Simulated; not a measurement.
# Cs2Zr2Cu2S6, PBE: a self-consistent calculation at fixed positions

Program: an electronic-structure code (development build), plane waves with its own PAW datasets. The cell is a known structure type with other elements put in, at an estimated volume. It was generated, and needn't be a real material.

## Input

Lengths are in Å, energies in eV and positions fractional. Keys for the starting density, mixing and convergence are left out.

```yaml
crystal:
  lattice:
    - [3.754384, 0.0, 0.0]
    - [1.877192, -7.618908, 0.0]
    - [0.0, 0.0, -9.82604]
  atoms:
    - { symbol: Cs, position: [0.74457, 0.51086, 0.75] }
    - { symbol: Cs, position: [0.25543, 0.48914, 0.25] }
    - { symbol: Zr, position: [0.0, 0.0, 0.0] }
    - { symbol: Zr, position: [0.0, 0.0, 0.5] }
    - { symbol: Cu, position: [0.46521, 0.06958, 0.75] }
    - { symbol: Cu, position: [0.53479, 0.93042, 0.25] }
    - { symbol: S, position: [0.38538, 0.22924, 0.9511] }
    - { symbol: S, position: [0.61462, 0.77076, 0.4511] }
    - { symbol: S, position: [0.61462, 0.77076, 0.0489] }
    - { symbol: S, position: [0.38538, 0.22924, 0.5489] }
    - { symbol: S, position: [0.05833, 0.88334, 0.75] }
    - { symbol: S, position: [0.94167, 0.11666, 0.25] }
kpoints:
  mp_grid: { grid: [5, 3, 2], shift: [0.5, 0.0, 0.0] }
magnetization:
  spin_polarized: false
scf:
  occupations: { method: fermi_dirac }
  lower_state_search: "off"
hamiltonian:
  pseudopotentials: { kind: paw }
  xc: pbe
basis:
  ecutwfc: 420
```

## Result

- Free energy: -38387.3638 eV per cell, -3198.9470 eV per atom (its zero depends on the PAW datasets)
- Energy extrapolated to zero smearing: -38387.3624 eV per cell
- Valence electrons: 116
- k-points at the start of the run: 16
- Spin: not polarised

Electrons near each atom are the smooth valence density's integral over a sphere (radii in Å: Cs 1.40, Zr 1.40, Cu 1.40, S 1.32). The spheres may overlap, only waves up to 11 Å⁻¹ are summed, and the values aren't ionic charges.

| Atom | Electrons |
|---|---|
| Cs 1 | 6.71 |
| Cs 2 | 6.71 |
| Zr 3 | 9.96 |
| Zr 4 | 9.96 |
| Cu 5 | 18.79 |
| Cu 6 | 18.79 |
| S 7 | 5.42 |
| S 8 | 5.42 |
| S 9 | 5.42 |
| S 10 | 5.42 |
| S 11 | 5.47 |
| S 12 | 5.47 |

Long-wave Fourier components of the smooth valence density, as its integral over the cell times exp(-iG·r), in electrons:

| h k l | d, Å | Re | Im |
|---|---|---|---|
| 0 1 0 | 7.619 | 49.7 | 0.00 |
| 0 1 1 | 6.021 | 13.3 | 0.00 |
| 0 1 -1 | 6.021 | -13.3 | 0.00 |
| 0 0 2 | 4.913 | -22.2 | 0.00 |
| 0 1 2 | 4.129 | -8.38 | 0.00 |
| 0 1 -2 | 4.129 | -8.38 | 0.00 |
| 0 2 0 | 3.809 | 30.3 | 0.00 |
| 1 0 0 | 3.645 | -20.8 | 0.00 |
| 1 1 0 | 3.645 | -20.8 | 0.00 |
| 0 2 1 | 3.552 | 19.2 | 0.00 |
| 0 2 -1 | 3.552 | -19.2 | 0.00 |
| 1 0 1 | 3.418 | 3.99 | 0.00 |
| 1 0 -1 | 3.418 | -3.99 | 0.00 |
| 1 1 1 | 3.418 | -3.99 | 0.00 |

This state isn't known to be the ground state.
